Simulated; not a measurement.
# F12Cs4Cu2, r2SCAN: a self-consistent calculation at fixed positions

Program: an electronic-structure code (development build), plane waves with its own PAW datasets. The cell is disordered. It was generated, and needn't be a real material.

## Input

Lengths are in Å, energies in eV and positions fractional. Keys for the starting density, mixing and convergence are left out.

```yaml
crystal:
  lattice:
    - [6.563012, 0.048189, -0.310245]
    - [-0.667484, 7.22996, -0.866014]
    - [-0.668661, -1.560736, 8.320985]
  atoms:
    - { symbol: F, position: [0.334764, 0.510373, 0.177923] }
    - { symbol: F, position: [0.295575, 0.157837, 0.730573] }
    - { symbol: F, position: [0.135567, 0.08469, 0.055788] }
    - { symbol: F, position: [0.682506, 0.574577, 0.928311] }
    - { symbol: F, position: [0.740232, 0.044345, 0.672793] }
    - { symbol: F, position: [0.507372, 0.724326, 0.234862] }
    - { symbol: F, position: [0.858911, 0.631184, 0.583546] }
    - { symbol: F, position: [0.341934, 0.024185, 0.873025] }
    - { symbol: F, position: [0.502505, 0.49234, 0.036155] }
    - { symbol: F, position: [0.514958, 0.355625, 0.82993] }
    - { symbol: F, position: [0.050102, 0.928673, 0.852174] }
    - { symbol: F, position: [0.026535, 0.062368, 0.713753] }
    - { symbol: Cs, position: [0.453054, 0.399162, 0.47813] }
    - { symbol: Cs, position: [0.119779, 0.531841, 0.836077] }
    - { symbol: Cs, position: [0.902744, 0.051143, 0.3693] }
    - { symbol: Cs, position: [0.905527, 0.506197, 0.231029] }
    - { symbol: Cu, position: [0.570664, 0.807246, 0.826252] }
    - { symbol: Cu, position: [0.365913, 0.918428, 0.514401] }
kpoints:
  mp_grid: { grid: [3, 3, 3], shift: [0.0, 0.0, 0.5] }
magnetization:
  spin_polarized: false
scf:
  occupations: { method: fermi_dirac }
  lower_state_search: "off"
hamiltonian:
  pseudopotentials: { kind: paw }
  xc: r2scan
basis:
  ecutwfc: 500
```

## Result

- Free energy: -45698.7757 eV per cell, -2538.8209 eV per atom (its zero depends on the PAW datasets)
- Energy extrapolated to zero smearing: -45698.6077 eV per cell
- Valence electrons: 158
- k-points at the start of the run: 14
- Spin: not polarised

Electrons near each atom are the smooth valence density's integral over a sphere (radii in Å: F 0.96, Cs 1.40, Cu 1.40). The spheres may overlap, only waves up to 11 Å⁻¹ are summed, and the values aren't ionic charges.

| Atom | Electrons |
|---|---|
| F 1 | 6.62 |
| F 2 | 6.55 |
| F 3 | 6.54 |
| F 4 | 6.64 |
| F 5 | 6.58 |
| F 6 | 6.63 |
| F 7 | 6.66 |
| F 8 | 6.59 |
| F 9 | 6.55 |
| F 10 | 6.58 |
| F 11 | 6.51 |
| F 12 | 6.53 |
| Cs 13 | 6.67 |
| Cs 14 | 6.69 |
| Cs 15 | 6.66 |
| Cs 16 | 6.68 |
| Cu 17 | 17.82 |
| Cu 18 | 17.83 |

Long-wave Fourier components of the smooth valence density, as its integral over the cell times exp(-iG·r), in electrons:

| h k l | d, Å | Re | Im |
|---|---|---|---|
| 0 0 1 | 8.026 | 6.19 | 35.7 |
| 0 1 0 | 6.945 | 14.6 | 18.8 |
| 1 0 0 | 6.470 | -28.6 | -11.3 |
| 0 1 -1 | 6.280 | -15.8 | -25.6 |
| 1 0 -1 | 5.472 | -2.39 | 8.21 |
| 1 -1 0 | 5.049 | 21.1 | -0.21 |
| 1 0 1 | 4.692 | -6.37 | -6.24 |
| 0 1 1 | 4.605 | -21.0 | 26.1 |
| 1 1 -1 | 4.535 | 1.17 | 11.7 |
| 1 -1 1 | 4.478 | 33.7 | 9.05 |
| 1 1 0 | 4.471 | -3.23 | -32.5 |
| 1 -1 -1 | 4.095 | 15.7 | -1.18 |
| 0 1 -2 | 4.048 | 9.62 | -5.20 |
| 0 0 2 | 4.013 | -8.81 | 13.6 |

This state isn't known to be the ground state.
